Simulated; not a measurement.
# BiAgCs2Br6, r2SCAN: a self-consistent calculation at fixed positions

Program: an electronic-structure code (development build), plane waves with its own PAW datasets. The cell is disordered. It was generated, and needn't be a real material.

## Input

Lengths are in Å, energies in eV and positions fractional. Keys for the starting density, mixing and convergence are left out.

```yaml
crystal:
  lattice:
    - [8.259735, 1.051874, -0.543477]
    - [-0.56453, 7.335963, 0.303456]
    - [1.029686, 0.22088, 6.061804]
  atoms:
    - { symbol: Bi, position: [0.775172, 0.404351, 0.854962] }
    - { symbol: Ag, position: [0.177504, 0.015631, 0.57936] }
    - { symbol: Cs, position: [0.606759, 0.941433, 0.745592] }
    - { symbol: Cs, position: [0.304245, 0.451317, 0.825988] }
    - { symbol: Br, position: [0.066726, 0.36599, 0.353885] }
    - { symbol: Br, position: [0.209567, 0.995143, 0.066712] }
    - { symbol: Br, position: [0.869759, 0.065891, 0.151342] }
    - { symbol: Br, position: [0.373614, 0.708888, 0.29821] }
    - { symbol: Br, position: [0.974505, 0.689467, 0.567192] }
    - { symbol: Br, position: [0.546257, 0.213659, 0.233507] }
kpoints:
  mp_grid: { grid: [2, 3, 3], shift: [0.5, 0.5, 0.5] }
magnetization:
  spin_polarized: false
scf:
  occupations: { method: fermi_dirac }
  lower_state_search: "off"
hamiltonian:
  pseudopotentials: { kind: paw }
  xc: r2scan
basis:
  ecutwfc: 500
```

## Result

- Free energy: -48148.7925 eV per cell, -4814.8792 eV per atom (its zero depends on the PAW datasets)
- Energy extrapolated to zero smearing: -48148.6124 eV per cell
- Valence electrons: 94
- k-points at the start of the run: 9
- Spin: not polarised

Electrons near each atom are the smooth valence density's integral over a sphere (radii in Å: Bi 1.40, Ag 1.40, Cs 1.40, Br 1.40). The spheres may overlap, only waves up to 11 Å⁻¹ are summed, and the values aren't ionic charges.

| Atom | Electrons |
|---|---|
| Bi 1 | 12.57 |
| Ag 2 | 17.75 |
| Cs 3 | 6.68 |
| Cs 4 | 6.68 |
| Br 5 | 6.02 |
| Br 6 | 5.98 |
| Br 7 | 5.95 |
| Br 8 | 6.03 |
| Br 9 | 6.02 |
| Br 10 | 6.01 |

Long-wave Fourier components of the smooth valence density, as its integral over the cell times exp(-iG·r), in electrons:

| h k l | d, Å | Re | Im |
|---|---|---|---|
| 1 0 0 | 8.290 | 8.96 | -10.9 |
| 0 1 0 | 7.343 | 11.6 | -9.85 |
| 0 0 1 | 6.107 | -5.80 | 9.79 |
| 1 1 0 | 5.611 | 9.01 | -16.2 |
| 1 -1 0 | 5.389 | -4.14 | -12.8 |
| 1 0 1 | 5.179 | -13.6 | 18.6 |
| 0 1 1 | 4.838 | -12.1 | -11.1 |
| 1 0 -1 | 4.691 | -5.73 | 14.0 |
| 0 1 -1 | 4.565 | -9.28 | -5.33 |
| 1 1 1 | 4.391 | 12.6 | 0.65 |
| 2 0 0 | 4.145 | -15.0 | -7.97 |
| 1 -1 1 | 4.090 | 5.12 | 8.27 |
| 1 -1 -1 | 3.994 | -17.0 | 4.74 |
| 1 1 -1 | 3.914 | -2.51 | 8.32 |

This state isn't known to be the ground state.
